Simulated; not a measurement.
# Mn2Se2, r2SCAN +U: a self-consistent calculation at fixed positions

Program: an electronic-structure code (development build), plane waves with its own PAW datasets. The cell is a known structure type with other elements put in, at an estimated volume. It was generated, and needn't be a real material.

## Input

Lengths are in Å, energies in eV and positions fractional. Keys for the starting density, mixing and convergence are left out.

```yaml
crystal:
  lattice:
    - [4.19025, 0.0, 0.0]
    - [-2.095125, 3.628865, 0.0]
    - [0.0, 0.0, 6.759347]
  atoms:
    - { symbol: Mn, position: [0.3333, 0.6667, 0.0] }
    - { symbol: Mn, position: [0.6666, 0.3333, 0.5] }
    - { symbol: Se, position: [0.3333, 0.6667, 0.375] }
    - { symbol: Se, position: [0.6666, 0.3333, 0.875] }
kpoints:
  mp_grid: { grid: [5, 5, 3], shift: [0.0, 0.0, 0.0] }
magnetization:
  spin_polarized: false
scf:
  occupations: { method: fermi_dirac, width: 0.0471 }
  lower_state_search: "off"
hamiltonian:
  pseudopotentials: { kind: paw }
  xc: r2scan
  hubbard:
    projectors: all-electron-ortho-atomic
    sites: [{ species: Mn, l: d, u_eff: 3.39 }]
basis:
  ecutwfc: 500
```

## Result

- Free energy: -18756.2192 eV per cell, -4689.0548 eV per atom (its zero depends on the PAW datasets)
- Energy extrapolated to zero smearing: -18756.1978 eV per cell
- Valence electrons: 62
- k-points at the start of the run: 18
- Spin: not polarised

Electrons near each atom are the smooth valence density's integral over a sphere (radii in Å: Mn 1.40, Se 1.40). The spheres may overlap, only waves up to 11 Å⁻¹ are summed, and the values aren't ionic charges.

| Atom | Electrons |
|---|---|
| Mn 1 | 14.11 |
| Mn 2 | 14.11 |
| Se 3 | 15.12 |
| Se 4 | 15.12 |

Eigenvalues of the Hubbard occupation matrices (for one spin):

- Mn 1 3d: 0.11 0.38 0.38 0.98 0.98
- Mn 2 3d: 0.11 0.38 0.38 0.98 0.98

Long-wave Fourier components of the smooth valence density, as its integral over the cell times exp(-iG·r), in electrons:

| h k l | d, Å | Re | Im |
|---|---|---|---|
| 0 1 0 | 3.629 | -23.5 | 0.00 |
| 1 0 0 | 3.629 | -23.6 | -0.01 |
| 1 -1 0 | 3.629 | -23.6 | -0.01 |
| 0 0 2 | 3.380 | 22.1 | 23.4 |
| 0 1 1 | 3.197 | 13.9 | 4.67 |
| 0 1 -1 | 3.197 | -13.9 | 4.67 |
| 1 0 1 | 3.197 | -13.9 | -4.67 |
| 1 0 -1 | 3.197 | 13.9 | -4.66 |
| 1 -1 1 | 3.197 | 13.9 | 4.67 |
| 1 -1 -1 | 3.197 | -13.9 | 4.66 |
| 0 1 2 | 2.473 | -9.15 | -9.36 |
| 0 1 -2 | 2.473 | -9.15 | 9.36 |
| 1 0 2 | 2.473 | -9.15 | -9.37 |
| 1 0 -2 | 2.473 | -9.16 | 9.36 |

A later search on this cell and these settings reached a state 194 meV per atom lower, so the state above isn't the ground state.
